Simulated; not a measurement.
# Ba3MgLu2O9, r2SCAN: a self-consistent calculation at fixed positions

Program: an electronic-structure code (development build), plane waves with its own PAW datasets. The cell is a known structure type with other elements put in, at an estimated volume. It was generated, and needn't be a real material.

## Input

Lengths are in Å, energies in eV and positions fractional. Keys for the starting density, mixing and convergence are left out.

```yaml
crystal:
  lattice:
    - [5.888347, 0.0, 0.0]
    - [-2.944168, 5.099457, 0.0]
    - [0.0, 0.0, 7.234431]
  atoms:
    - { symbol: Ba, position: [0.33333, 0.66667, 0.665] }
    - { symbol: Ba, position: [0.66667, 0.33333, 0.335] }
    - { symbol: Ba, position: [0.0, 0.0, 0.0] }
    - { symbol: Mg, position: [0.0, 0.0, 0.5] }
    - { symbol: Lu, position: [0.33333, 0.66667, 0.1776] }
    - { symbol: Lu, position: [0.66667, 0.33333, 0.8224] }
    - { symbol: O, position: [0.5, 0.0, 0.0] }
    - { symbol: O, position: [0.0, 0.5, 0.0] }
    - { symbol: O, position: [0.5, 0.5, 0.0] }
    - { symbol: O, position: [0.17082, 0.34164, 0.32515] }
    - { symbol: O, position: [0.65836, 0.82918, 0.32515] }
    - { symbol: O, position: [0.17082, 0.82918, 0.32515] }
    - { symbol: O, position: [0.34164, 0.17082, 0.67485] }
    - { symbol: O, position: [0.82918, 0.65836, 0.67485] }
    - { symbol: O, position: [0.82918, 0.17082, 0.67485] }
kpoints:
  mp_grid: { grid: [4, 4, 3], shift: [0.0, 0.0, 0.0] }
magnetization:
  spin_polarized: false
scf:
  occupations: { method: gaussian, width: 0.2041 }
  lower_state_search: "off"
hamiltonian:
  pseudopotentials: { kind: paw }
  xc: r2scan
basis:
  ecutwfc: 500
```

## Result

- Free energy: -54440.2326 eV per cell, -3629.3488 eV per atom (its zero depends on the PAW datasets)
- Energy extrapolated to zero smearing: -54440.0783 eV per cell
- Valence electrons: 144
- k-points at the start of the run: 9
- Spin: not polarised

Electrons near each atom are the smooth valence density's integral over a sphere (radii in Å: Ba 1.40, Mg 1.40, Lu 1.40, O 0.95). The spheres may overlap, only waves up to 11 Å⁻¹ are summed, and the values aren't ionic charges.

| Atom | Electrons |
|---|---|
| Ba 1 | 7.33 |
| Ba 2 | 7.33 |
| Ba 3 | 7.34 |
| Mg 4 | 9.34 |
| Lu 5 | 23.92 |
| Lu 6 | 23.92 |
| O 7 | 5.66 |
| O 8 | 5.66 |
| O 9 | 5.66 |
| O 10 | 5.68 |
| O 11 | 5.68 |
| O 12 | 5.68 |
| O 13 | 5.68 |
| O 14 | 5.68 |
| O 15 | 5.68 |

Long-wave Fourier components of the smooth valence density, as its integral over the cell times exp(-iG·r), in electrons:

| h k l | d, Å | Re | Im |
|---|---|---|---|
| 0 0 1 | 7.234 | 12.5 | 0.00 |
| 1 0 0 | 5.099 | -13.8 | 0.00 |
| 1 -1 0 | 5.099 | -13.8 | 0.00 |
| 0 1 0 | 5.099 | -13.8 | 0.00 |
| 1 0 1 | 4.168 | -47.5 | 0.00 |
| 1 0 -1 | 4.168 | 15.9 | 0.00 |
| 1 -1 1 | 4.168 | 15.9 | 0.00 |
| 1 -1 -1 | 4.168 | -47.5 | 0.00 |
| 0 1 1 | 4.168 | 15.9 | 0.00 |
| 0 1 -1 | 4.168 | -47.5 | 0.00 |
| 0 0 2 | 3.617 | -18.1 | 0.00 |
| 0 1 2 | 2.950 | 37.3 | 0.00 |
| 0 1 -2 | 2.950 | -5.84 | 0.00 |
| 1 0 2 | 2.950 | -5.84 | 0.00 |

This state isn't known to be the ground state.
